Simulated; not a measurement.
# VO3Cl, PBE: a self-consistent calculation at fixed positions

Program: an electronic-structure code (development build), plane waves with its own PAW datasets. The system is an isolated atom, molecule or cluster in a periodic box.

## Input

Lengths are in Å, energies in eV and positions fractional. Keys for the starting density, mixing and convergence are left out.

```yaml
crystal:
  lattice:
    - [12.21595, 0.0, 0.0]
    - [0.0, 9.513521, 0.0]
    - [0.0, 0.0, 11.094191]
  atoms:
    - { symbol: V, position: [0.471789038, 0.495010858, 0.504169518] }
    - { symbol: O, position: [0.443359221, 0.419722512, 0.359921604] }
    - { symbol: O, position: [0.326870935, 0.523878869, 0.521182499] }
    - { symbol: O, position: [0.491779489, 0.580277488, 0.640078396] }
    - { symbol: Cl, position: [0.673129065, 0.444084907, 0.473440459] }
kpoints:
  mp_grid: { grid: [1, 1, 1], shift: [0.0, 0.0, 0.0] }
magnetization:
  spin_polarized: false
scf:
  occupations: { method: fermi_dirac }
  lower_state_search: "off"
hamiltonian:
  pseudopotentials: { kind: paw }
  xc: pbe
basis:
  ecutwfc: 420
```

## Result

- Free energy: -5688.2007 eV per cell, -1137.6401 eV per atom (its zero depends on the PAW datasets)
- Energy extrapolated to zero smearing: -5688.0637 eV per cell
- Valence electrons: 38
- k-points at the start of the run: 1
- Spin: not polarised

Electrons near each atom are the smooth valence density's integral over a sphere (radii in Å: V 1.40, O 0.95, Cl 1.28). The spheres may overlap, only waves up to 11 Å⁻¹ are summed, and the values aren't ionic charges.

| Atom | Electrons |
|---|---|
| V 1 | 13.32 |
| O 2 | 5.41 |
| O 3 | 5.35 |
| O 4 | 5.47 |
| Cl 5 | 6.01 |

Long-wave Fourier components of the smooth valence density, as its integral over the cell times exp(-iG·r), in electrons:

| h k l | d, Å | Re | Im |
|---|---|---|---|
| 1 0 0 | 12.216 | -29.4 | -3.83 |
| 0 0 1 | 11.094 | -32.1 | -0.02 |
| 0 1 0 | 9.514 | -34.3 | -1.74 |
| 1 0 1 | 8.213 | 24.5 | 2.60 |
| 1 0 -1 | 8.213 | 23.9 | 3.47 |
| 1 1 0 | 7.506 | 28.3 | 4.67 |
| 1 -1 0 | 7.506 | 24.8 | 3.11 |
| 0 1 1 | 7.222 | 24.3 | 1.54 |
| 0 1 -1 | 7.222 | 34.1 | 1.69 |
| 1 1 1 | 6.217 | -20.0 | -2.88 |
| 1 1 -1 | 6.217 | -28.1 | -5.09 |
| 1 -1 1 | 6.217 | -24.9 | -2.65 |
| 1 -1 -1 | 6.217 | -15.3 | -2.17 |
| 2 0 0 | 6.108 | 13.6 | 7.76 |

This state isn't known to be the ground state.
